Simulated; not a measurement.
# SmS2Rb, r2SCAN0: a self-consistent calculation at fixed positions

Program: an electronic-structure code (development build), plane waves with its own PAW datasets. The cell is a known structure type with other elements put in, at an estimated volume. It was generated, and needn't be a real material.

## Input

Lengths are in Å, energies in eV and positions fractional. Keys for the starting density, mixing and convergence are left out.

```yaml
crystal:
  lattice:
    - [2.069416, 3.584331, 0.0]
    - [-2.069416, 3.584331, 0.0]
    - [-2.069416, 1.194774, 7.837701]
  atoms:
    - { symbol: Sm, position: [0.5, 0.0, 0.5], spin: 5.0 }
    - { symbol: S, position: [0.2305, 0.539, 0.6915], spin: 0.0 }
    - { symbol: S, position: [0.7695, 0.461, 0.3085], spin: 0.0 }
    - { symbol: Rb, position: [0.0, 0.0, 0.0], spin: 0.0 }
kpoints:
  mp_grid: { grid: [5, 5, 3], shift: [0, 0, 0] }
magnetization:
  spin_polarized: true
scf:
  occupations: { method: fermi_dirac }
hamiltonian:
  pseudopotentials: { kind: paw }
  xc: r2scan0
basis:
  ecutwfc: 500
```

## Result

- Free energy: -13353.2300 eV per cell, -3338.3075 eV per atom (its zero depends on the PAW datasets)
- Energy extrapolated to zero smearing: -13353.2300 eV per cell
- Valence electrons: 37
- k-points at the start of the run: 24
- Spin: collinear
- Total spin moment of the cell: about 5.0 μB

Electrons near each atom are the smooth valence density's integral over a sphere (radii in Å: Sm 1.40, S 1.32, Rb 1.40). The spheres may overlap, only waves up to 11 Å⁻¹ are summed, and the values aren't ionic charges. The spin moments are the program's own, from other spheres that don't overlap.

| Atom | Electrons | Spin moment, μB |
|---|---|---|
| Sm 1 | 13.47 | 5.04 |
| S 2 | 5.41 | -0.05 |
| S 3 | 5.41 | -0.05 |
| Rb 4 | 7.47 | 0.00 |

Long-wave Fourier components of the smooth valence density, as its integral over the cell times exp(-iG·r), in electrons:

| h k l | d, Å | Re | Im |
|---|---|---|---|
| 0 0 1 | 7.838 | -10.4 | 0.00 |
| 0 0 2 | 3.919 | 10.2 | 0.00 |
| 1 1 0 | 3.543 | -3.91 | 0.00 |
| 0 1 1 | 3.543 | -3.91 | 0.00 |
| 1 0 0 | 3.543 | -3.91 | 0.00 |
| 0 1 0 | 3.429 | 8.01 | 0.00 |
| 1 0 -1 | 3.429 | 8.01 | 0.00 |
| 1 1 1 | 3.429 | 8.01 | 0.00 |
| 0 1 2 | 3.060 | 17.9 | 0.00 |
| 1 0 1 | 3.060 | 18.0 | 0.00 |
| 1 1 -1 | 3.060 | 18.0 | 0.00 |
| 1 1 2 | 2.851 | -1.42 | 0.00 |
| 0 1 -1 | 2.851 | -1.43 | 0.00 |
| 1 0 -2 | 2.851 | -1.42 | 0.00 |

This state isn't known to be the ground state. A hybrid can settle in a wrong state on a partly filled d or f shell, so these values are doubtful.
